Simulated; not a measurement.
# IrLa2In8, r2SCAN: a self-consistent calculation at fixed positions

Program: an electronic-structure code (development build), plane waves with its own PAW datasets. The cell is strained, with displaced atoms. It was generated, and needn't be a real material.

## Input

Lengths are in Å, energies in eV and positions fractional. Keys for the starting density, mixing and convergence are left out.

```yaml
crystal:
  lattice:
    - [4.502477, 0.003684, 0.047506]
    - [0.003684, 4.711767, -0.054389]
    - [0.124287, -0.142293, 12.247596]
  atoms:
    - { symbol: Ir, position: [0.998568, 0.000483, 0.50718] }
    - { symbol: La, position: [0.98891, 0.002762, 0.806462] }
    - { symbol: La, position: [0.003868, 0.008344, 0.199795] }
    - { symbol: In, position: [0.463645, 0.997844, 0.003402] }
    - { symbol: In, position: [0.016844, 0.501498, 0.007865] }
    - { symbol: In, position: [0.987579, 0.496036, 0.614556] }
    - { symbol: In, position: [0.478587, 0.009444, 0.622737] }
    - { symbol: In, position: [0.9971, 0.510667, 0.373741] }
    - { symbol: In, position: [0.487408, 0.005866, 0.374275] }
    - { symbol: In, position: [0.516441, 0.491022, 0.804965] }
    - { symbol: In, position: [0.510232, 0.521286, 0.193738] }
kpoints:
  mp_grid: { grid: [4, 4, 2], shift: [0.0, 0.5, 0.5] }
magnetization:
  spin_polarized: false
scf:
  occupations: { method: fermi_dirac }
  lower_state_search: "off"
hamiltonian:
  pseudopotentials: { kind: paw }
  xc: r2scan
basis:
  ecutwfc: 500
```

## Result

- Free energy: -69377.9833 eV per cell, -6307.0894 eV per atom (its zero depends on the PAW datasets)
- Energy extrapolated to zero smearing: -69377.9256 eV per cell
- Valence electrons: 143
- k-points at the start of the run: 16
- Spin: not polarised

Electrons near each atom are the smooth valence density's integral over a sphere (radii in Å: Ir 1.40, La 1.40, In 1.40). The spheres may overlap, only waves up to 11 Å⁻¹ are summed, and the values aren't ionic charges.

| Atom | Electrons |
|---|---|
| Ir 1 | 16.10 |
| La 2 | 8.31 |
| La 3 | 8.36 |
| In 4 | 11.51 |
| In 5 | 11.50 |
| In 6 | 11.58 |
| In 7 | 11.64 |
| In 8 | 11.55 |
| In 9 | 11.59 |
| In 10 | 11.52 |
| In 11 | 11.54 |

Long-wave Fourier components of the smooth valence density, as its integral over the cell times exp(-iG·r), in electrons:

| h k l | d, Å | Re | Im |
|---|---|---|---|
| 0 0 1 | 12.243 | -12.1 | -1.07 |
| 0 0 2 | 6.122 | 8.40 | -2.45 |
| 0 1 0 | 4.711 | 7.54 | -0.07 |
| 1 0 0 | 4.502 | 7.35 | -2.37 |
| 0 1 -1 | 4.431 | -17.7 | -0.28 |
| 0 1 1 | 4.363 | -12.9 | 1.82 |
| 1 0 1 | 4.254 | -16.7 | -2.04 |
| 1 0 -1 | 4.197 | -14.5 | -1.71 |
| 0 0 3 | 4.081 | 4.70 | 1.83 |
| 0 1 -2 | 3.776 | 16.3 | 0.16 |
| 0 1 2 | 3.692 | 16.2 | -0.34 |
| 1 0 2 | 3.663 | 17.3 | -5.18 |
| 1 0 -2 | 3.591 | 18.5 | -2.92 |
| 1 1 0 | 3.258 | -12.5 | -4.44 |

This state isn't known to be the ground state.
